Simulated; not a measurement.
# GdCo5, a composed functional: a self-consistent calculation at fixed positions

Program: an electronic-structure code (development build), plane waves with its own PAW datasets. The cell is a known structure type with other elements put in, then strained and with its atoms displaced. It was generated, and needn't be a real material.

## Input

Lengths are in Å, energies in eV and positions fractional. Keys for the starting density, mixing and convergence are left out.

```yaml
crystal:
  lattice:
    - [5.017229, -0.02165, -0.012526]
    - [-2.527364, 4.308288, -0.012485]
    - [-0.010437, -0.018037, 4.155038]
  atoms:
    - { symbol: Gd, position: [0.001597, 0.007971, 0.99643] }
    - { symbol: Co, position: [0.495507, 0.986929, 0.507872] }
    - { symbol: Co, position: [0.494383, 0.495297, 0.503434] }
    - { symbol: Co, position: [0.987959, 0.494379, 0.485691] }
    - { symbol: Co, position: [0.329753, 0.655794, 0.992114] }
    - { symbol: Co, position: [0.670126, 0.331816, 0.99513] }
kpoints:
  mp_grid: { grid: [4, 4, 4], shift: [0.0, 0.5, 0.0] }
magnetization:
  spin_polarized: false
scf:
  occupations: { method: fermi_dirac }
  lower_state_search: standard
hamiltonian:
  pseudopotentials: { kind: paw }
  xc: { exchange: r2scan, correlation: pbe }
basis:
  ecutwfc: 500
```

## Result

- Free energy: -34988.4948 eV per cell, -5831.4158 eV per atom (its zero depends on the PAW datasets)
- Energy extrapolated to zero smearing: -34988.2065 eV per cell
- Valence electrons: 103
- k-points at the start of the run: 32
- Spin: not polarised

Electrons near each atom are the smooth valence density's integral over a sphere (radii in Å: Gd 1.40, Co 1.39). The spheres may overlap, only waves up to 11 Å⁻¹ are summed, and the values aren't ionic charges.

| Atom | Electrons |
|---|---|
| Gd 1 | 15.85 |
| Co 2 | 16.79 |
| Co 3 | 16.79 |
| Co 4 | 16.80 |
| Co 5 | 16.72 |
| Co 6 | 16.71 |

Long-wave Fourier components of the smooth valence density, as its integral over the cell times exp(-iG·r), in electrons:

| h k l | d, Å | Re | Im |
|---|---|---|---|
| 1 -1 0 | 4.349 | -15.5 | 1.38 |
| 1 0 0 | 4.316 | -15.2 | 0.03 |
| 0 1 0 | 4.297 | -16.5 | -1.02 |
| 0 0 1 | 4.155 | -1.14 | 1.19 |
| 1 0 -1 | 3.007 | 10.7 | 2.03 |
| 1 -1 1 | 3.004 | 10.3 | 1.18 |
| 1 -1 -1 | 3.004 | 10.9 | 0.12 |
| 0 1 -1 | 3.000 | 10.1 | -2.45 |
| 1 0 1 | 2.980 | 11.3 | -2.53 |
| 0 1 1 | 2.974 | 9.51 | -0.09 |
| 2 -1 0 | 2.509 | 20.1 | -2.68 |
| 1 -2 0 | 2.497 | 20.0 | 0.90 |
| 1 1 0 | 2.478 | 19.9 | -1.41 |
| 2 -2 0 | 2.175 | 27.5 | 1.24 |

This state isn't known to be the ground state.
